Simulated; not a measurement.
# V4O8, LDA: a self-consistent calculation at fixed positions

Program: an electronic-structure code (development build), plane waves with its own PAW datasets. The cell is a known structure type with other elements put in, at an estimated volume. It was generated, and needn't be a real material.

## Input

Lengths are in Å, energies in eV and positions fractional. Keys for the starting density, mixing and convergence are left out.

```yaml
crystal:
  lattice:
    - [9.02437, 0.0, 0.0]
    - [0.0, 4.512185, 0.0]
    - [0.0, 0.0, 2.906303]
  atoms:
    - { symbol: V, position: [0.0, 0.0, 0.0], spin: 2.0 }
    - { symbol: V, position: [0.5, 0.0, 0.0], spin: 2.0 }
    - { symbol: V, position: [0.25, 0.5, 0.5], spin: 2.0 }
    - { symbol: V, position: [0.75, 0.5, 0.5], spin: 2.0 }
    - { symbol: O, position: [0.153, 0.306, 0.0] }
    - { symbol: O, position: [0.653, 0.306, 0.0] }
    - { symbol: O, position: [0.097, 0.806, 0.5] }
    - { symbol: O, position: [0.597, 0.806, 0.5] }
    - { symbol: O, position: [0.347, 0.694, 0.0] }
    - { symbol: O, position: [0.847, 0.694, 0.0] }
    - { symbol: O, position: [0.403, 0.194, 0.5] }
    - { symbol: O, position: [0.903, 0.194, 0.5] }
kpoints:
  mp_grid: { grid: [2, 4, 6], shift: [0.0, 0.0, 0.5] }
magnetization:
  spin_polarized: true
scf:
  occupations: { method: fermi_dirac }
hamiltonian:
  pseudopotentials: { kind: paw }
  xc: lda
basis:
  ecutwfc: 420
```

## Result

- Free energy: -15892.7704 eV per cell, -1324.3975 eV per atom (its zero depends on the PAW datasets)
- Energy extrapolated to zero smearing: -15892.6288 eV per cell
- Valence electrons: 100
- k-points at the start of the run: 18
- Spin: collinear
- Total spin moment of the cell: about 3.9 μB

Electrons near each atom are the smooth valence density's integral over a sphere (radii in Å: V 1.40, O 0.95). The spheres may overlap, only waves up to 11 Å⁻¹ are summed, and the values aren't ionic charges. The spin moments are the program's own, from other spheres that don't overlap.

| Atom | Electrons | Spin moment, μB |
|---|---|---|
| V 1 | 13.43 | 0.77 |
| V 2 | 13.43 | 0.77 |
| V 3 | 13.43 | 0.77 |
| V 4 | 13.43 | 0.77 |
| O 5 | 5.72 | -0.03 |
| O 6 | 5.72 | -0.03 |
| O 7 | 5.72 | -0.03 |
| O 8 | 5.72 | -0.03 |
| O 9 | 5.72 | -0.03 |
| O 10 | 5.72 | -0.03 |
| O 11 | 5.72 | -0.03 |
| O 12 | 5.72 | -0.03 |

Long-wave Fourier components of the smooth valence density, as its integral over the cell times exp(-iG·r), in electrons:

| h k l | d, Å | Re | Im |
|---|---|---|---|
| 2 1 0 | 3.191 | 38.3 | 0.00 |
| 2 -1 0 | 3.191 | 38.3 | 0.00 |
| 0 1 1 | 2.443 | 17.3 | 0.00 |
| 0 1 -1 | 2.443 | 17.3 | 0.00 |
| 2 0 1 | 2.443 | 17.3 | 0.00 |
| 2 0 -1 | 2.443 | 17.3 | 0.00 |
| 0 2 0 | 2.256 | 4.64 | 0.00 |
| 4 0 0 | 2.256 | 4.64 | 0.00 |
| 2 1 1 | 2.149 | -23.2 | 0.00 |
| 2 1 -1 | 2.149 | -23.2 | 0.00 |
| 2 -1 1 | 2.149 | 23.2 | 0.00 |
| 2 -1 -1 | 2.149 | 23.2 | 0.00 |
| 2 2 0 | 2.018 | 14.8 | 0.00 |
| 2 -2 0 | 2.018 | -14.8 | 0.00 |

This state isn't known to be the ground state.
